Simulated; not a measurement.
# I4S6K2, r2SCAN: a self-consistent calculation at fixed positions

Program: an electronic-structure code (development build), plane waves with its own PAW datasets. The cell is a known structure type with other elements put in, at an estimated volume. It was generated, and needn't be a real material.

## Input

Lengths are in Å, energies in eV and positions fractional. Keys for the starting density, mixing and convergence are left out.

```yaml
crystal:
  lattice:
    - [8.017752, 0.0, 0.0]
    - [-4.008876, 6.943579, 0.0]
    - [-4.008876, 2.314523, 7.297184]
  atoms:
    - { symbol: I, position: [0.0, 0.5, 0.5] }
    - { symbol: I, position: [0.5, 0.0, 0.5] }
    - { symbol: I, position: [0.0, 0.0, 0.5] }
    - { symbol: S, position: [0.7289, 0.2711, 0.6868] }
    - { symbol: S, position: [0.7289, 0.771, 0.6868] }
    - { symbol: S, position: [0.229, 0.2711, 0.6868] }
    - { symbol: S, position: [0.2711, 0.7289, 0.3132] }
    - { symbol: S, position: [0.771, 0.7289, 0.3132] }
    - { symbol: S, position: [0.2711, 0.229, 0.3132] }
    - { symbol: K, position: [0.7, 0.3, 0.1] }
    - { symbol: K, position: [0.3, 0.7, 0.9] }
    - { symbol: I, position: [0.5, 0.5, 0.5] }
kpoints:
  mp_grid: { grid: [3, 3, 3], shift: [0.0, 0.0, 0.5] }
magnetization:
  spin_polarized: false
scf:
  occupations: { method: gaussian, width: 0.0104 }
  lower_state_search: "off"
hamiltonian:
  pseudopotentials: { kind: paw }
  xc: r2scan
basis:
  ecutwfc: 500
```

## Result

- Free energy: -38628.3037 eV per cell, -3219.0253 eV per atom (its zero depends on the PAW datasets)
- Energy extrapolated to zero smearing: -38628.3030 eV per cell
- Valence electrons: 122
- k-points at the start of the run: 6
- Spin: not polarised

Electrons near each atom are the smooth valence density's integral over a sphere (radii in Å: I 1.40, S 1.32, K 1.40). The spheres may overlap, only waves up to 11 Å⁻¹ are summed, and the values aren't ionic charges.

| Atom | Electrons |
|---|---|
| I 1 | 14.99 |
| I 2 | 14.99 |
| I 3 | 14.99 |
| S 4 | 5.20 |
| S 5 | 5.20 |
| S 6 | 5.20 |
| S 7 | 5.20 |
| S 8 | 5.20 |
| S 9 | 5.20 |
| K 10 | 7.77 |
| K 11 | 7.77 |
| I 12 | 14.97 |

Long-wave Fourier components of the smooth valence density, as its integral over the cell times exp(-iG·r), in electrons:

| h k l | d, Å | Re | Im |
|---|---|---|---|
| 0 0 1 | 7.297 | -60.6 | 0.00 |
| 1 -1 -1 | 6.619 | -5.89 | 0.00 |
| 0 1 0 | 6.619 | -5.89 | 0.00 |
| 1 0 0 | 6.619 | -5.89 | 0.00 |
| 0 1 1 | 5.863 | -2.27 | 0.00 |
| 1 0 -1 | 5.863 | -2.27 | 0.00 |
| 1 -1 0 | 5.863 | -2.27 | 0.00 |
| 1 0 1 | 4.298 | -3.01 | 0.00 |
| 0 1 -1 | 4.298 | -3.01 | 0.00 |
| 1 -1 -2 | 4.298 | -3.01 | 0.00 |
| 1 1 0 | 4.009 | 4.81 | 0.00 |
| 1 -2 -1 | 4.009 | 4.81 | 0.00 |
| 2 -1 -1 | 4.009 | 4.81 | 0.00 |
| 0 1 2 | 3.704 | -15.7 | 0.00 |

This state isn't known to be the ground state.
